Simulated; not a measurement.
# Na9O3Br3Pb2H6, r2SCAN: a self-consistent calculation at fixed positions

Program: an electronic-structure code (development build), plane waves with its own PAW datasets. The cell is a stack of two films. It was generated, and needn't be a real material.

## Input

Lengths are in Å, energies in eV and positions fractional. Keys for the starting density, mixing and convergence are left out.

```yaml
crystal:
  lattice:
    - [4.451266, -0.008352, 0.01069]
    - [-0.008352, 4.419915, -0.019789]
    - [0.045239, -0.083742, 18.838351]
  atoms:
    - { symbol: Na, position: [0.390968, 0.204817, 0.050589] }
    - { symbol: Na, position: [0.394012, 0.212293, 0.307985] }
    - { symbol: Na, position: [0.320706, 0.160941, 0.563862] }
    - { symbol: Na, position: [0.845269, 0.668917, 0.070911] }
    - { symbol: Na, position: [0.770312, 0.669743, 0.314848] }
    - { symbol: Na, position: [0.774898, 0.661705, 0.561275] }
    - { symbol: Na, position: [0.350936, 0.770602, 0.17977] }
    - { symbol: Na, position: [0.361893, 0.694262, 0.440169] }
    - { symbol: Na, position: [0.348558, 0.69156, 0.681499] }
    - { symbol: O, position: [0.331844, 0.702802, 0.052861] }
    - { symbol: O, position: [0.375051, 0.70286, 0.305001] }
    - { symbol: O, position: [0.301569, 0.752464, 0.55929] }
    - { symbol: Br, position: [0.849491, 0.197777, 0.185946] }
    - { symbol: Br, position: [0.913934, 0.180494, 0.43196] }
    - { symbol: Br, position: [0.912226, 0.176223, 0.680375] }
    - { symbol: Pb, position: [0.155053, 0.871364, 0.977524] }
    - { symbol: Pb, position: [0.682034, 0.393176, 0.854709] }
    - { symbol: H, position: [0.405855, 0.953779, 0.855705] }
    - { symbol: H, position: [0.679613, 0.651582, 0.971638] }
    - { symbol: H, position: [0.900702, 0.876596, 0.866027] }
    - { symbol: H, position: [0.681715, 0.076406, 0.968219] }
    - { symbol: H, position: [0.133941, 0.390026, 0.913326] }
    - { symbol: H, position: [0.189284, 0.388752, 0.800479] }
kpoints:
  mp_grid: { grid: [4, 4, 1], shift: [0.0, 0.0, 0.0] }
magnetization:
  spin_polarized: false
scf:
  occupations: { method: fermi_dirac, width: 0.0451 }
  lower_state_search: "off"
hamiltonian:
  pseudopotentials: { kind: paw }
  xc: r2scan
basis:
  ecutwfc: 500
```

## Result

- Free energy: -47420.0297 eV per cell, -2061.7404 eV per atom (its zero depends on the PAW datasets)
- Energy extrapolated to zero smearing: -47420.0214 eV per cell
- Valence electrons: 154
- k-points at the start of the run: 10
- Spin: not polarised

Electrons near each atom are the smooth valence density's integral over a sphere (radii in Å: Na 1.40, O 0.95, Br 1.40, Pb 1.40, H 0.66). The spheres may overlap, only waves up to 11 Å⁻¹ are summed, and the values aren't ionic charges.

| Atom | Electrons |
|---|---|
| Na 1 | 8.77 |
| Na 2 | 8.47 |
| Na 3 | 8.93 |
| Na 4 | 8.65 |
| Na 5 | 9.00 |
| Na 6 | 8.44 |
| Na 7 | 8.33 |
| Na 8 | 8.34 |
| Na 9 | 8.26 |
| O 10 | 5.91 |
| O 11 | 5.69 |
| O 12 | 5.69 |
| Br 13 | 6.14 |
| Br 14 | 6.13 |
| Br 15 | 6.12 |
| Pb 16 | 12.60 |
| Pb 17 | 11.83 |
| H 18 | 0.52 |
| H 19 | 0.62 |
| H 20 | 0.54 |
| H 21 | 0.59 |
| H 22 | 0.58 |
| H 23 | 0.53 |

Long-wave Fourier components of the smooth valence density, as its integral over the cell times exp(-iG·r), in electrons:

| h k l | d, Å | Re | Im |
|---|---|---|---|
| 0 0 1 | 18.838 | 3.11 | -11.6 |
| 0 0 2 | 9.419 | 17.8 | -7.43 |
| 0 0 3 | 6.279 | 15.1 | 9.99 |
| 0 0 4 | 4.709 | -0.78 | -23.7 |
| 1 0 0 | 4.451 | -18.2 | -17.5 |
| 0 1 0 | 4.420 | -5.76 | 24.6 |
| 1 0 1 | 4.337 | 0.70 | 9.96 |
| 1 0 -1 | 4.327 | 10.3 | -4.26 |
| 0 1 -1 | 4.311 | -6.85 | 0.80 |
| 0 1 1 | 4.294 | 12.4 | -4.99 |
| 1 0 2 | 4.032 | -6.42 | -13.7 |
| 1 0 -2 | 4.017 | 18.3 | -10.5 |
| 0 1 -2 | 4.015 | -3.90 | 17.0 |
| 0 1 2 | 3.987 | 18.3 | 3.93 |

This state isn't known to be the ground state.
